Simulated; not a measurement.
# Ba3Bi3Na3, r2SCAN: a self-consistent calculation at fixed positions

Program: an electronic-structure code (development build), plane waves with its own PAW datasets. The cell is strained, with displaced atoms. It was generated, and needn't be a real material.

## Input

Lengths are in Å, energies in eV and positions fractional. Keys for the starting density, mixing and convergence are left out.

```yaml
crystal:
  lattice:
    - [4.63193, 7.646848, 0.235961]
    - [-4.311224, 7.461687, 0.194449]
    - [0.0246, 0.147259, 5.138421]
  atoms:
    - { symbol: Ba, position: [0.408294, 0.590903, 0.035461] }
    - { symbol: Ba, position: [0.574236, 0.025798, 0.031088] }
    - { symbol: Ba, position: [0.996536, 0.415368, 0.032149] }
    - { symbol: Bi, position: [0.975696, 0.012429, 0.961474] }
    - { symbol: Na, position: [0.244411, 0.988131, 0.549147] }
    - { symbol: Na, position: [0.967393, 0.766822, 0.490028] }
    - { symbol: Na, position: [0.766387, 0.255839, 0.462997] }
    - { symbol: Bi, position: [0.684131, 0.675819, 0.426989] }
    - { symbol: Bi, position: [0.385651, 0.304162, 0.519173] }
kpoints:
  mp_grid: { grid: [3, 3, 4], shift: [0.5, 0.5, 0.0] }
magnetization:
  spin_polarized: false
scf:
  occupations: { method: fermi_dirac, width: 0.0157 }
  lower_state_search: "off"
hamiltonian:
  pseudopotentials: { kind: paw }
  xc: r2scan
basis:
  ecutwfc: 500
```

## Result

- Free energy: -59600.0154 eV per cell, -6622.2239 eV per atom (its zero depends on the PAW datasets)
- Energy extrapolated to zero smearing: -59600.0154 eV per cell
- Valence electrons: 102
- k-points at the start of the run: 19
- Spin: not polarised

Electrons near each atom are the smooth valence density's integral over a sphere (radii in Å: Ba 1.40, Bi 1.40, Na 1.40). The spheres may overlap, only waves up to 11 Å⁻¹ are summed, and the values aren't ionic charges.

| Atom | Electrons |
|---|---|
| Ba 1 | 7.32 |
| Ba 2 | 7.38 |
| Ba 3 | 7.34 |
| Bi 4 | 12.96 |
| Na 5 | 8.23 |
| Na 6 | 8.25 |
| Na 7 | 8.27 |
| Bi 8 | 13.01 |
| Bi 9 | 12.99 |

Long-wave Fourier components of the smooth valence density, as the integral over the cell of the density times exp(-iG·r), in electrons:

| h k l | d, Å | Re | Im |
|---|---|---|---|
| 1 0 0 | 7.832 | 1.07 | 6.73 |
| 0 1 0 | 7.552 | 6.05 | -2.20 |
| 1 1 0 | 7.540 | 2.89 | 2.59 |
| 0 0 1 | 5.132 | -14.9 | -4.91 |
| 1 -1 0 | 4.468 | 18.2 | -7.95 |
| 2 1 0 | 4.461 | 16.8 | -3.65 |
| 1 0 1 | 4.366 | 19.3 | 1.66 |
| 1 1 1 | 4.359 | 7.37 | 3.74 |
| 1 2 0 | 4.306 | 19.0 | -4.87 |
| 0 1 1 | 4.289 | 11.3 | 6.81 |
| 1 0 -1 | 4.223 | 1.29 | -6.03 |
| 0 1 -1 | 4.202 | 2.76 | -8.19 |
| 1 1 -1 | 4.135 | 12.0 | -4.89 |
| 2 0 0 | 3.916 | 6.47 | 10.3 |

This state isn't known to be the ground state.
